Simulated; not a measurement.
# SrNiO3, a composed functional: a self-consistent calculation at fixed positions

Program: an electronic-structure code (development build), plane waves with its own PAW datasets. The cell is a known structure type with other elements put in, at an estimated volume. It was generated, and needn't be a real material.

## Input

Lengths are in Å, energies in eV and positions fractional. Keys for the starting density, mixing and convergence are left out.

```yaml
crystal:
  lattice:
    - [2.6650242, 2.69719359, 0.0]
    - [2.6650242, -2.69719359, 0.0]
    - [0.0, 0.0, -3.79698173]
  atoms:
    - { symbol: Sr, position: [0.5, 0.5, 0.0] }
    - { symbol: Ni, position: [0.0, 0.0, 0.5], spin: 2.0 }
    - { symbol: O, position: [0.0, 0.0, 0.0] }
    - { symbol: O, position: [0.5, 0.0, 0.5] }
    - { symbol: O, position: [0.0, 0.5, 0.5] }
kpoints:
  mp_grid: { grid: [5, 5, 5], shift: [0, 0, 0] }
magnetization:
  spin_polarized: true
scf:
  occupations: { method: gaussian, width: 0.0341 }
hamiltonian:
  pseudopotentials: { kind: paw }
  xc:
    exchange: pbe
    correlation: pbe
    exx: { coeff: 0.491, omega: 0.198 }
basis:
  ecutwfc: 420
```

## Result

- Free energy: -11087.1753 eV per cell, -2217.4351 eV per atom (its zero depends on the PAW datasets)
- Energy extrapolated to zero smearing: -11087.1752 eV per cell
- Valence electrons: 46
- k-points at the start of the run: 27
- Spin: collinear
- Total spin moment of the cell: about 0.0 μB

Electrons near each atom are the smooth valence density's integral over a sphere (radii in Å: Sr 1.40, Ni 1.38, O 0.95). The spheres may overlap, only waves up to 11 Å⁻¹ are summed, and the values aren't ionic charges. The spin moments are the program's own, from other spheres that don't overlap.

| Atom | Electrons | Spin moment, μB |
|---|---|---|
| Sr 1 | 8.07 | 0.01 |
| Ni 2 | 18.65 | 1.36 |
| O 3 | 5.67 | -0.47 |
| O 4 | 5.68 | -0.45 |
| O 5 | 5.68 | -0.45 |

Long-wave Fourier components of the smooth valence density, as the integral over the cell of the density times exp(-iG·r), in electrons:

| h k l | d, Å | Re | Im |
|---|---|---|---|
| 0 0 1 | 3.797 | -13.8 | 0.00 |
| 0 1 0 | 3.792 | 13.7 | 0.00 |
| 1 0 0 | 3.792 | 13.7 | 0.00 |
| 1 -1 0 | 2.697 | 12.5 | 0.00 |
| 0 1 1 | 2.683 | -12.4 | 0.00 |
| 0 1 -1 | 2.683 | -12.4 | 0.00 |
| 1 0 1 | 2.683 | -12.4 | 0.00 |
| 1 0 -1 | 2.683 | -12.4 | 0.00 |
| 1 1 0 | 2.665 | 12.3 | 0.00 |
| 1 -1 1 | 2.199 | 1.84 | 0.00 |
| 1 -1 -1 | 2.199 | 1.84 | 0.00 |
| 1 1 1 | 2.181 | 1.82 | 0.00 |
| 1 1 -1 | 2.181 | 1.82 | 0.00 |
| 0 0 2 | 1.899 | 20.3 | 0.00 |

This state isn't known to be the ground state.
